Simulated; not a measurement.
# YOs2Si2, a composed functional: a self-consistent calculation at fixed positions

Program: an electronic-structure code (development build), plane waves with its own PAW datasets. The cell matches entry 1538234 of the Crystallography Open Database, at 1.048 times its volume per atom.

## Input

Lengths are in Å, energies in eV and positions fractional. Keys for the starting density, mixing and convergence are left out.

```yaml
crystal:
  lattice:
    - [0.0, 4.201129, 0.0]
    - [4.201129, 0.0, 0.0]
    - [2.100564, 2.100564, -4.922414]
  atoms:
    - { symbol: "Y", position: [0.0, 0.0, 0.0] }
    - { symbol: Os, position: [0.75, 0.25, 0.5] }
    - { symbol: Os, position: [0.25, 0.75, 0.5] }
    - { symbol: Si, position: [0.375, 0.375, 0.25] }
    - { symbol: Si, position: [0.625, 0.625, 0.75] }
kpoints:
  mp_grid: { grid: [3, 3, 3], shift: [0, 0, 0] }
magnetization:
  spin_polarized: false
scf:
  occupations: { method: fermi_dirac }
hamiltonian:
  pseudopotentials: { kind: paw }
  xc:
    exchange: pbe
    correlation: pbe
    exx: { coeff: 0.49, omega: 0.266 }
basis:
  ecutwfc: 420
```

## Result

The hybrid ran on the mesh above. Its free energy and density were then corrected to a 5×5×4 mesh, by adding the change that a PBE run showed between the two meshes.

- Free energy: -27905.6574 eV per cell, -5581.1315 eV per atom (its zero depends on the PAW datasets)
- Valence electrons: 51
- k-points at the start of the run: 6
- Spin: not polarised

Electrons near each atom are the smooth valence density's integral over a sphere (radii in Å: Y 1.40, Os 1.40, Si 1.40). The spheres may overlap, only waves up to 11 Å⁻¹ are summed, and the values aren't ionic charges.

| Atom | Electrons |
|---|---|
| Y 1 | 8.72 |
| Os 2 | 15.07 |
| Os 3 | 15.07 |
| Si 4 | 3.94 |
| Si 5 | 3.94 |

Long-wave Fourier components of the smooth valence density, as its integral over the cell times exp(-iG·r), in electrons:

| h k l | d, Å | Re | Im |
|---|---|---|---|
| 0 0 1 | 4.922 | -17.9 | 0.00 |
| 0 1 0 | 3.864 | 4.05 | 0.00 |
| 0 1 1 | 3.864 | 4.05 | 0.00 |
| 1 0 0 | 3.864 | 4.05 | 0.00 |
| 1 0 1 | 3.864 | 4.05 | 0.00 |
| 1 1 1 | 2.971 | -10.9 | 0.00 |
| 1 -1 0 | 2.971 | -10.9 | 0.00 |
| 0 1 2 | 2.586 | 5.17 | 0.00 |
| 0 1 -1 | 2.586 | 5.18 | 0.00 |
| 1 0 2 | 2.586 | 5.17 | 0.00 |
| 1 0 -1 | 2.586 | 5.18 | 0.00 |
| 1 -1 1 | 2.543 | 19.0 | 0.00 |
| 1 -1 -1 | 2.543 | 19.0 | 0.00 |
| 1 1 0 | 2.543 | 19.1 | 0.00 |

This state isn't known to be the ground state.
